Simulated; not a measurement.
# SbBr6Rb2, HSE06: a self-consistent calculation at fixed positions

Program: an electronic-structure code (development build), plane waves with its own PAW datasets. The cell is a known structure type with other elements put in, at an estimated volume. It was generated, and needn't be a real material.

## Input

Lengths are in Å, energies in eV and positions fractional. Keys for the starting density, mixing and convergence are left out.

```yaml
crystal:
  lattice:
    - [0.0, 5.303631, 5.303631]
    - [5.303631, 0.0, 5.303631]
    - [5.303631, 5.303631, 0.0]
  atoms:
    - { symbol: Sb, position: [0.0, 0.0, 0.0] }
    - { symbol: Br, position: [0.7603, 0.2397, 0.2397] }
    - { symbol: Br, position: [0.2397, 0.7603, 0.2397] }
    - { symbol: Br, position: [0.2397, 0.7603, 0.7603] }
    - { symbol: Br, position: [0.7603, 0.2397, 0.7603] }
    - { symbol: Br, position: [0.2397, 0.2397, 0.7603] }
    - { symbol: Br, position: [0.7603, 0.7603, 0.2397] }
    - { symbol: Rb, position: [0.25, 0.25, 0.25] }
    - { symbol: Rb, position: [0.75, 0.75, 0.75] }
kpoints:
  mp_grid: { grid: [2, 2, 2], shift: [0, 0, 0] }
magnetization:
  spin_polarized: false
scf:
  occupations: { method: fermi_dirac, width: 0.0441 }
hamiltonian:
  pseudopotentials: { kind: paw }
  xc: hse06
basis:
  ecutwfc: 420
```

## Result

The hybrid ran on the mesh above. Its free energy and density were then corrected to a 3×3×3 mesh, by adding the change that a PBE run showed between the two meshes.

- Free energy: -29748.1880 eV per cell, -3305.3542 eV per atom (its zero depends on the PAW datasets)
- Valence electrons: 75
- k-points at the start of the run: 3
- Spin: not polarised

Electrons near each atom are the smooth valence density's integral over a sphere (radii in Å: Sb 1.40, Br 1.40, Rb 1.40). The spheres may overlap, only waves up to 11 Å⁻¹ are summed, and the values aren't ionic charges.

| Atom | Electrons |
|---|---|
| Sb 1 | 13.19 |
| Br 2 | 6.15 |
| Br 3 | 6.15 |
| Br 4 | 6.15 |
| Br 5 | 6.15 |
| Br 6 | 6.15 |
| Br 7 | 6.15 |
| Rb 8 | 7.44 |
| Rb 9 | 7.44 |

Long-wave Fourier components of the smooth valence density, as its integral over the cell times exp(-iG·r), in electrons:

| h k l | d, Å | Re | Im |
|---|---|---|---|
| 0 0 1 | 6.124 | 14.9 | 0.00 |
| 0 1 0 | 6.124 | 14.9 | 0.00 |
| 1 0 0 | 6.124 | 14.9 | 0.00 |
| 1 1 1 | 6.124 | 14.9 | 0.00 |
| 0 1 1 | 5.304 | 9.49 | 0.00 |
| 1 0 1 | 5.304 | 9.49 | 0.00 |
| 1 1 0 | 5.304 | 9.49 | 0.00 |
| 0 1 -1 | 3.750 | 12.8 | 0.00 |
| 1 0 -1 | 3.750 | 12.8 | 0.00 |
| 1 1 2 | 3.750 | 12.8 | 0.00 |
| 1 2 1 | 3.750 | 12.8 | 0.00 |
| 1 -1 0 | 3.750 | 12.8 | 0.00 |
| 2 1 1 | 3.750 | 12.8 | 0.00 |
| 1 1 -1 | 3.198 | 8.76 | 0.00 |

This state isn't known to be the ground state.
